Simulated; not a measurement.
# BiCa3, r2SCAN: a self-consistent calculation at fixed positions

Program: an electronic-structure code (development build), plane waves with its own PAW datasets. The cell is a crystal's, with a point defect. It was generated, and needn't be a real material.

## Input

Lengths are in Å, energies in eV and positions fractional. Keys for the starting density, mixing and convergence are left out.

```yaml
crystal:
  lattice:
    - [4.696371, 0.066828, -0.02792]
    - [0.066828, 4.895524, 0.016979]
    - [-0.02792, 0.016979, 4.822571]
  atoms:
    - { symbol: Bi, position: [0.984225, 0.109475, 0.013533] }
    - { symbol: Ca, position: [0.999261, 0.461478, 0.491139] }
    - { symbol: Ca, position: [0.515906, 0.012718, 0.484302] }
    - { symbol: Ca, position: [0.5199, 0.506839, 0.019635] }
kpoints:
  mp_grid: { grid: [4, 4, 4], shift: [0.5, 0.0, 0.5] }
magnetization:
  spin_polarized: false
scf:
  occupations: { method: fermi_dirac }
  lower_state_search: "off"
hamiltonian:
  pseudopotentials: { kind: paw }
  xc: r2scan
basis:
  ecutwfc: 500
```

## Result

- Free energy: -17876.9038 eV per cell, -4469.2259 eV per atom (its zero depends on the PAW datasets)
- Energy extrapolated to zero smearing: -17876.8520 eV per cell
- Valence electrons: 45
- k-points at the start of the run: 32
- Spin: not polarised

Electrons near each atom are the smooth valence density's integral over a sphere (radii in Å: Bi 1.40, Ca 1.40). The spheres may overlap, only waves up to 11 Å⁻¹ are summed, and the values aren't ionic charges.

| Atom | Electrons |
|---|---|
| Bi 1 | 13.13 |
| Ca 2 | 8.60 |
| Ca 3 | 8.51 |
| Ca 4 | 8.57 |

Long-wave Fourier components of the smooth valence density, as its integral over the cell times exp(-iG·r), in electrons:

| h k l | d, Å | Re | Im |
|---|---|---|---|
| 0 1 0 | 4.894 | 1.38 | -9.53 |
| 0 0 1 | 4.822 | 3.77 | -3.09 |
| 1 0 0 | 4.695 | 3.80 | 2.86 |
| 0 1 1 | 3.447 | 0.27 | -3.67 |
| 1 1 0 | 3.436 | 1.77 | -6.52 |
| 0 1 -1 | 3.423 | 1.49 | -3.41 |
| 1 0 -1 | 3.384 | 2.75 | 0.77 |
| 1 0 1 | 3.344 | 3.17 | 1.24 |
| 1 -1 0 | 3.342 | 0.47 | 7.32 |
| 1 1 -1 | 2.803 | 21.8 | -4.19 |
| 1 1 1 | 2.794 | 20.9 | -4.88 |
| 1 -1 -1 | 2.764 | 19.8 | 3.55 |
| 1 -1 1 | 2.729 | 20.5 | 2.96 |
| 0 2 0 | 2.447 | 14.5 | -4.89 |

This state isn't known to be the ground state.
